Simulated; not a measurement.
# Hg2P2O8Li2, PBE: a self-consistent calculation at fixed positions

Program: an electronic-structure code (development build), plane waves with its own PAW datasets. The cell is strained, with displaced atoms. It was generated, and needn't be a real material.

## Input

Lengths are in Å, energies in eV and positions fractional. Keys for the starting density, mixing and convergence are left out.

```yaml
crystal:
  lattice:
    - [4.628944, 0.059007, 0.022684]
    - [0.059007, 4.677095, -0.010748]
    - [0.03975, -0.018834, 8.186307]
  atoms:
    - { symbol: Hg, position: [0.495945, 0.018069, 0.156359] }
    - { symbol: Hg, position: [0.014284, 0.482245, 0.83852] }
    - { symbol: P, position: [0.998657, 0.499481, 0.252777] }
    - { symbol: P, position: [0.512639, 0.994893, 0.749492] }
    - { symbol: O, position: [0.174796, 0.308164, 0.13853] }
    - { symbol: O, position: [0.318806, 0.794088, 0.870045] }
    - { symbol: O, position: [0.811919, 0.69515, 0.136459] }
    - { symbol: O, position: [0.686906, 0.184035, 0.848814] }
    - { symbol: O, position: [0.218292, 0.698221, 0.372687] }
    - { symbol: O, position: [0.691304, 0.812933, 0.630926] }
    - { symbol: O, position: [0.776414, 0.30238, 0.368131] }
    - { symbol: O, position: [0.296604, 0.194824, 0.630411] }
    - { symbol: Li, position: [0.504386, 0.504671, 0.507394] }
    - { symbol: Li, position: [0.002708, 0.995198, 0.490589] }
kpoints:
  mp_grid: { grid: [4, 4, 3], shift: [0.5, 0.0, 0.0] }
magnetization:
  spin_polarized: false
scf:
  occupations: { method: fermi_dirac }
  lower_state_search: "off"
hamiltonian:
  pseudopotentials: { kind: paw }
  xc: pbe
basis:
  ecutwfc: 420
```

## Result

- Free energy: -34090.5801 eV per cell, -2435.0414 eV per atom (its zero depends on the PAW datasets)
- Energy extrapolated to zero smearing: -34090.5801 eV per cell
- Valence electrons: 104
- k-points at the start of the run: 24
- Spin: not polarised

Electrons near each atom are the smooth valence density's integral over a sphere (radii in Å: Hg 1.40, P 1.39, O 0.95, Li 1.40). The spheres may overlap, only waves up to 11 Å⁻¹ are summed, and the values aren't ionic charges.

| Atom | Electrons |
|---|---|
| Hg 1 | 18.59 |
| Hg 2 | 18.51 |
| P 3 | 8.37 |
| P 4 | 9.27 |
| O 5 | 5.94 |
| O 6 | 5.78 |
| O 7 | 5.84 |
| O 8 | 5.97 |
| O 9 | 5.72 |
| O 10 | 5.91 |
| O 11 | 5.74 |
| O 12 | 5.75 |
| Li 13 | 3.59 |
| Li 14 | 3.37 |

Long-wave Fourier components of the smooth valence density, as its integral over the cell times exp(-iG·r), in electrons:

| h k l | d, Å | Re | Im |
|---|---|---|---|
| 0 0 1 | 8.186 | 13.5 | 0.49 |
| 0 1 0 | 4.676 | 0.35 | -3.15 |
| 1 0 0 | 4.628 | -1.47 | -1.41 |
| 0 0 2 | 4.093 | -18.2 | -0.44 |
| 0 1 -1 | 4.069 | -0.09 | 8.50 |
| 0 1 1 | 4.052 | 0.13 | -11.0 |
| 1 0 1 | 4.046 | 1.19 | 8.71 |
| 1 0 -1 | 4.012 | 0.19 | -10.7 |
| 1 1 0 | 3.332 | -30.3 | 0.93 |
| 1 -1 0 | 3.248 | -30.5 | 2.33 |
| 1 1 1 | 3.090 | -18.0 | -0.80 |
| 0 1 -2 | 3.087 | 0.99 | 25.5 |
| 1 1 -1 | 3.082 | -18.8 | 1.23 |
| 1 0 2 | 3.081 | 0.43 | 20.0 |

This state isn't known to be the ground state.
